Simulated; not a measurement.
# O3ClK, r2SCAN0: a self-consistent calculation at fixed positions

Program: an electronic-structure code (development build), plane waves with its own PAW datasets. The cell matches entry 1531970 of the Crystallography Open Database, at 1.023 times its volume per atom.

## Input

Lengths are in Å, energies in eV and positions fractional. Keys for the starting density, mixing and convergence are left out.

```yaml
crystal:
  lattice:
    - [4.305951, 0.0, 0.0]
    - [0.360317, 4.290845, 0.0]
    - [0.360317, 0.331325, 4.278037]
  atoms:
    - { symbol: O, position: [0.625, 0.625, 0.125] }
    - { symbol: O, position: [0.125, 0.625, 0.625] }
    - { symbol: O, position: [0.625, 0.125, 0.625] }
    - { symbol: Cl, position: [0.5, 0.5, 0.5] }
    - { symbol: K, position: [0.0, 0.0, 0.0] }
kpoints:
  mp_grid: { grid: [3, 3, 3], shift: [0, 0, 0] }
magnetization:
  spin_polarized: false
scf:
  occupations: { method: gaussian, width: 0.0831 }
hamiltonian:
  pseudopotentials: { kind: paw }
  xc: r2scan0
basis:
  ecutwfc: 500
```

## Result

The hybrid ran on the mesh above. Its free energy and density were then corrected to a 4×4×4 mesh, by adding the change that an r2SCAN run showed between the two meshes.

- Free energy: -4322.3215 eV per cell, -864.4643 eV per atom (its zero depends on the PAW datasets)
- Valence electrons: 34
- k-points at the start of the run: 6
- Spin: not polarised

Electrons near each atom are the smooth valence density's integral over a sphere (radii in Å: O 0.95, Cl 1.28, K 1.40). The spheres may overlap, only waves up to 11 Å⁻¹ are summed, and the values aren't ionic charges.

| Atom | Electrons |
|---|---|
| O 1 | 5.57 |
| O 2 | 5.57 |
| O 3 | 5.57 |
| Cl 4 | 6.86 |
| K 5 | 7.93 |

Long-wave Fourier components of the smooth valence density, as its integral over the cell times exp(-iG·r), in electrons:

| h k l | d, Å | Re | Im |
|---|---|---|---|
| 0 0 1 | 4.278 | -1.75 | 3.74 |
| 0 1 0 | 4.278 | -1.75 | 3.74 |
| 1 0 0 | 4.278 | -1.75 | 3.74 |
| 1 0 1 | 3.149 | 8.65 | 4.37 |
| 1 1 0 | 3.149 | 8.65 | 4.37 |
| 0 1 1 | 3.149 | 8.65 | 4.37 |
| 0 1 -1 | 2.915 | 3.42 | 0.00 |
| 1 0 -1 | 2.915 | 3.42 | 0.00 |
| 1 -1 0 | 2.915 | 3.42 | 0.00 |
| 1 1 1 | 2.686 | -6.45 | -8.41 |
| 1 1 -1 | 2.409 | 9.65 | -7.87 |
| 1 -1 1 | 2.409 | 9.65 | -7.87 |
| 1 -1 -1 | 2.409 | 9.65 | 7.87 |
| 0 0 2 | 2.139 | 4.98 | -9.84 |

This state isn't known to be the ground state.
